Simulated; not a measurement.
# Si2Tb2S2, a composed functional: a self-consistent calculation at fixed positions

Program: an electronic-structure code (development build), plane waves with its own PAW datasets. The cell is a known structure type with other elements put in, at an estimated volume. It was generated, and needn't be a real material.

## Input

Lengths are in Å, energies in eV and positions fractional. Keys for the starting density, mixing and convergence are left out.

```yaml
crystal:
  lattice:
    - [4.385372, 0.0, 0.0]
    - [-2.192686, 3.797845, 0.0]
    - [0.0, 0.0, 7.608101]
  atoms:
    - { symbol: Si, position: [0.3333, 0.6667, 0.75] }
    - { symbol: Si, position: [0.6666, 0.3333, 0.25] }
    - { symbol: Tb, position: [0.0, 0.0, 0.0] }
    - { symbol: Tb, position: [0.0, 0.0, 0.5] }
    - { symbol: S, position: [0.3333, 0.6667, 0.25] }
    - { symbol: S, position: [0.6666, 0.3333, 0.75] }
kpoints:
  mp_grid: { grid: [5, 5, 3], shift: [0.0, 0.0, 0.5] }
magnetization:
  spin_polarized: false
scf:
  occupations: { method: fermi_dirac }
  lower_state_search: standard
hamiltonian:
  pseudopotentials: { kind: paw }
  xc: { exchange: r2scan, correlation: pbesol }
basis:
  ecutwfc: 500
```

## Result

- Free energy: -23029.0052 eV per cell, -3838.1675 eV per atom (its zero depends on the PAW datasets)
- Energy extrapolated to zero smearing: -23028.8739 eV per cell
- Valence electrons: 58
- k-points at the start of the run: 18
- Spin: not polarised

Electrons near each atom are the smooth valence density's integral over a sphere (radii in Å: Si 1.40, Tb 1.40, S 1.32). The spheres may overlap, only waves up to 11 Å⁻¹ are summed, and the values aren't ionic charges.

| Atom | Electrons |
|---|---|
| Si 1 | 3.26 |
| Si 2 | 3.26 |
| Tb 3 | 16.73 |
| Tb 4 | 16.73 |
| S 5 | 5.37 |
| S 6 | 5.37 |

Long-wave Fourier components of the smooth valence density, as its integral over the cell times exp(-iG·r), in electrons:

| h k l | d, Å | Re | Im |
|---|---|---|---|
| 0 0 2 | 3.804 | 16.4 | 0.00 |
| 0 1 0 | 3.798 | 21.5 | 0.00 |
| 1 0 0 | 3.798 | 21.5 | 0.00 |
| 1 -1 0 | 3.798 | 21.5 | 0.00 |
| 0 1 1 | 3.398 | 2.88 | 0.00 |
| 0 1 -1 | 3.398 | -2.88 | 0.00 |
| 1 0 1 | 3.398 | -2.88 | 0.00 |
| 1 0 -1 | 3.398 | 2.88 | 0.00 |
| 1 -1 1 | 3.398 | 2.88 | 0.00 |
| 1 -1 -1 | 3.398 | -2.88 | 0.00 |
| 0 1 2 | 2.688 | 23.9 | 0.00 |
| 0 1 -2 | 2.688 | 23.9 | 0.00 |
| 1 0 2 | 2.688 | 23.9 | 0.00 |
| 1 0 -2 | 2.688 | 23.9 | 0.00 |

This state isn't known to be the ground state.
